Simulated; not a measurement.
# Cl, a composed functional: a self-consistent calculation at fixed positions

Program: an electronic-structure code (development build), plane waves with its own PAW datasets. The system is an isolated atom, molecule or cluster in a periodic box.

## Input

Lengths are in Å, energies in eV and positions fractional. Keys for the starting density, mixing and convergence are left out.

```yaml
crystal:
  lattice:
    - [9.222789, 0.0, 0.0]
    - [0.0, 8.947333, 0.0]
    - [0.0, 0.0, 9.398341]
  atoms:
    - { symbol: Cl, position: [0.5, 0.5, 0.5], spin: 1.0 }
kpoints:
  mp_grid: { grid: [1, 1, 1], shift: [0.0, 0.0, 0.0] }
magnetization:
  spin_polarized: true
scf:
  occupations: { method: fermi_dirac }
hamiltonian:
  pseudopotentials: { kind: paw }
  xc: { exchange: { rpw86: 0.13, rpbe: 0.87 }, correlation: lda }
basis:
  ecutwfc: 420
```

## Result

- Free energy: -1102.0720 eV per cell, -1102.0720 eV per atom (its zero depends on the PAW datasets)
- Energy extrapolated to zero smearing: -1101.9763 eV per cell
- Valence electrons: 7
- k-points at the start of the run: 1
- Spin: collinear
- Total spin moment of the cell: about 1.0 μB

Electrons near each atom are the smooth valence density's integral over a sphere (radii in Å: Cl 1.28). The spheres may overlap, only waves up to 11 Å⁻¹ are summed, and the values aren't ionic charges. The spin moments are the program's own, from other spheres that don't overlap.

| Atom | Electrons | Spin moment, μB |
|---|---|---|
| Cl 1 | 5.82 | 1.00 |

Long-wave Fourier components of the smooth valence density, as its integral over the cell times exp(-iG·r), in electrons:

| h k l | d, Å | Re | Im |
|---|---|---|---|
| 0 0 1 | 9.398 | -6.48 | 0.00 |
| 1 0 0 | 9.223 | -6.46 | 0.00 |
| 0 1 0 | 8.947 | -6.43 | 0.00 |
| 1 0 1 | 6.583 | 5.99 | 0.00 |
| 1 0 -1 | 6.583 | 5.99 | 0.00 |
| 0 1 1 | 6.480 | 5.96 | 0.00 |
| 0 1 -1 | 6.480 | 5.96 | 0.00 |
| 1 1 0 | 6.422 | 5.94 | 0.00 |
| 1 -1 0 | 6.422 | 5.94 | 0.00 |
| 1 1 1 | 5.302 | -5.51 | 0.00 |
| 1 1 -1 | 5.302 | -5.51 | 0.00 |
| 1 -1 1 | 5.302 | -5.51 | 0.00 |
| 1 -1 -1 | 5.302 | -5.51 | 0.00 |
| 0 0 2 | 4.699 | 5.17 | 0.00 |

This state isn't known to be the ground state.
